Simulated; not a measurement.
# Cl4Ni4O8, PBE +U: a self-consistent calculation at fixed positions

Program: an electronic-structure code (development build), plane waves with its own PAW datasets. The cell is a known structure type with other elements put in, at an estimated volume. It was generated, and needn't be a real material.

## Input

Lengths are in Å, energies in eV and positions fractional. Keys for the starting density, mixing and convergence are left out.

```yaml
crystal:
  lattice:
    - [3.31674769, 5.74477555, 0.0]
    - [-1.65837385, 2.87238778, 0.0]
    - [0.0, 0.0, 11.32396372]
  atoms:
    - { symbol: Cl, position: [0.0, 0.0, 0.0] }
    - { symbol: Cl, position: [0.5, 0.0, 0.0] }
    - { symbol: Cl, position: [0.0, 0.0, 0.5] }
    - { symbol: Cl, position: [0.5, 0.0, 0.5] }
    - { symbol: Ni, position: [0.16665, 0.3334, 0.25] }
    - { symbol: Ni, position: [0.66665, 0.3334, 0.25] }
    - { symbol: Ni, position: [0.3333, 0.6667, 0.75] }
    - { symbol: Ni, position: [0.8333, 0.6667, 0.75] }
    - { symbol: O, position: [0.16665, 0.3334, 0.0919] }
    - { symbol: O, position: [0.66665, 0.3334, 0.0919] }
    - { symbol: O, position: [0.3333, 0.6667, 0.5919] }
    - { symbol: O, position: [0.8333, 0.6667, 0.5919] }
    - { symbol: O, position: [0.16665, 0.3334, 0.4081] }
    - { symbol: O, position: [0.66665, 0.3334, 0.4081] }
    - { symbol: O, position: [0.33335, 0.6667, 0.9081] }
    - { symbol: O, position: [0.83335, 0.6667, 0.9081] }
kpoints:
  mp_grid: { grid: [3, 6, 2], shift: [0.0, 0.0, 0.0] }
magnetization:
  spin_polarized: true
scf:
  occupations: { method: fermi_dirac }
hamiltonian:
  pseudopotentials: { kind: paw }
  xc: pbe
  hubbard:
    projectors: all-electron-ortho-atomic
    sites: [{ species: Ni, l: d, u_eff: 1.1 }]
basis:
  ecutwfc: 420
```

## Result

- Free energy: -32183.0698 eV per cell, -2011.4419 eV per atom (its zero depends on the PAW datasets)
- Energy extrapolated to zero smearing: -32182.8833 eV per cell
- Valence electrons: 148
- k-points at the start of the run: 20
- Spin: collinear
- Total spin moment of the cell: about 2.0 μB

Electrons near each atom are the smooth valence density's integral over a sphere (radii in Å: Cl 1.28, Ni 1.38, O 0.95). The spheres may overlap, only waves up to 11 Å⁻¹ are summed, and the values aren't ionic charges. The spin moments are the program's own, from other spheres that don't overlap.

| Atom | Electrons | Spin moment, μB |
|---|---|---|
| Cl 1 | 6.02 | -0.12 |
| Cl 2 | 6.02 | -0.12 |
| Cl 3 | 6.02 | -0.12 |
| Cl 4 | 6.02 | -0.12 |
| Ni 5 | 17.97 | 0.60 |
| Ni 6 | 17.97 | 0.60 |
| Ni 7 | 17.97 | 0.60 |
| Ni 8 | 17.97 | 0.60 |
| O 9 | 5.50 | 0.00 |
| O 10 | 5.50 | 0.00 |
| O 11 | 5.50 | 0.00 |
| O 12 | 5.50 | 0.00 |
| O 13 | 5.50 | 0.00 |
| O 14 | 5.50 | 0.00 |
| O 15 | 5.50 | 0.00 |
| O 16 | 5.50 | 0.00 |

Long-wave Fourier components of the smooth valence density, as its integral over the cell times exp(-iG·r), in electrons:

| h k l | d, Å | Re | Im |
|---|---|---|---|
| 0 0 2 | 5.662 | -25.4 | 0.00 |
| 2 1 0 | 2.872 | -30.8 | 0.00 |
| 0 1 0 | 2.872 | -30.8 | 0.01 |
| 2 0 0 | 2.872 | -30.8 | -0.01 |
| 0 0 4 | 2.831 | 42.1 | 0.00 |
| 2 1 1 | 2.784 | 60.7 | 0.00 |
| 2 1 -1 | 2.784 | -60.7 | 0.00 |
| 0 1 1 | 2.784 | -60.7 | 0.02 |
| 0 1 -1 | 2.784 | 60.7 | -0.02 |
| 2 0 1 | 2.784 | -60.7 | -0.01 |
| 2 0 -1 | 2.784 | 60.7 | 0.02 |
| 2 1 2 | 2.562 | 29.0 | 0.00 |
| 2 1 -2 | 2.562 | 29.0 | 0.00 |
| 0 1 2 | 2.562 | 29.0 | -0.01 |

This state isn't known to be the ground state.
